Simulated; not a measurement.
# Ba4As4Ni2, PBE: a self-consistent calculation at fixed positions

Program: an electronic-structure code (development build), plane waves with its own PAW datasets. The cell is a known structure type with other elements put in, then strained and with its atoms displaced. It was generated, and needn't be a real material.

## Input

Lengths are in Å, energies in eV and positions fractional. Keys for the starting density, mixing and convergence are left out.

```yaml
crystal:
  lattice:
    - [6.362441, 0.081178, -0.039745]
    - [3.096025, -7.141841, 0.107298]
    - [0.034564, 0.105376, -5.913084]
  atoms:
    - { symbol: Ba, position: [0.413634, 0.183704, 0.75043] }
    - { symbol: Ba, position: [0.596356, 0.812624, 0.237019] }
    - { symbol: Ba, position: [0.804417, 0.419931, 0.746782] }
    - { symbol: Ba, position: [0.203347, 0.569024, 0.254109] }
    - { symbol: As, position: [0.285122, 0.794904, 0.759743] }
    - { symbol: As, position: [0.712134, 0.203304, 0.237432] }
    - { symbol: As, position: [0.076997, 0.201373, 0.251543] }
    - { symbol: As, position: [0.910689, 0.784817, 0.742374] }
    - { symbol: Ni, position: [0.992484, 6.2e-05, 0.996651] }
    - { symbol: Ni, position: [0.992732, 0.003745, 0.502284] }
kpoints:
  mp_grid: { grid: [3, 3, 3], shift: [0.0, 0.0, 0.5] }
magnetization:
  spin_polarized: false
scf:
  occupations: { method: fermi_dirac }
  lower_state_search: "off"
hamiltonian:
  pseudopotentials: { kind: paw }
  xc: pbe
basis:
  ecutwfc: 420
```

## Result

- Free energy: -54908.1616 eV per cell, -5490.8162 eV per atom (its zero depends on the PAW datasets)
- Energy extrapolated to zero smearing: -54908.0386 eV per cell
- Valence electrons: 136
- k-points at the start of the run: 14
- Spin: not polarised

Electrons near each atom are the smooth valence density's integral over a sphere (radii in Å: Ba 1.40, As 1.40, Ni 1.38). The spheres may overlap, only waves up to 11 Å⁻¹ are summed, and the values aren't ionic charges.

| Atom | Electrons |
|---|---|
| Ba 1 | 7.39 |
| Ba 2 | 7.39 |
| Ba 3 | 7.43 |
| Ba 4 | 7.42 |
| As 5 | 14.17 |
| As 6 | 14.27 |
| As 7 | 14.29 |
| As 8 | 14.21 |
| Ni 9 | 17.84 |
| Ni 10 | 17.66 |

Long-wave Fourier components of the smooth valence density, as its integral over the cell times exp(-iG·r), in electrons:

| h k l | d, Å | Re | Im |
|---|---|---|---|
| 0 1 0 | 7.177 | 41.3 | -0.47 |
| 0 0 1 | 5.910 | 1.37 | 0.64 |
| 1 0 0 | 5.868 | 42.7 | 2.67 |
| 1 1 0 | 5.764 | 39.8 | 1.16 |
| 0 1 -1 | 4.644 | 32.4 | 0.42 |
| 0 1 1 | 4.485 | -30.8 | -0.18 |
| 1 0 1 | 4.217 | 5.27 | 0.58 |
| 1 1 -1 | 4.134 | 7.69 | 0.77 |
| 1 1 1 | 4.119 | -5.20 | -1.12 |
| 1 0 -1 | 4.113 | -8.19 | -0.07 |
| 1 -1 0 | 3.869 | 17.9 | 1.97 |
| 1 2 0 | 3.780 | 19.8 | -2.17 |
| 0 2 0 | 3.589 | -9.57 | -2.39 |
| 1 -1 1 | 3.291 | 27.9 | 0.01 |

This state isn't known to be the ground state.
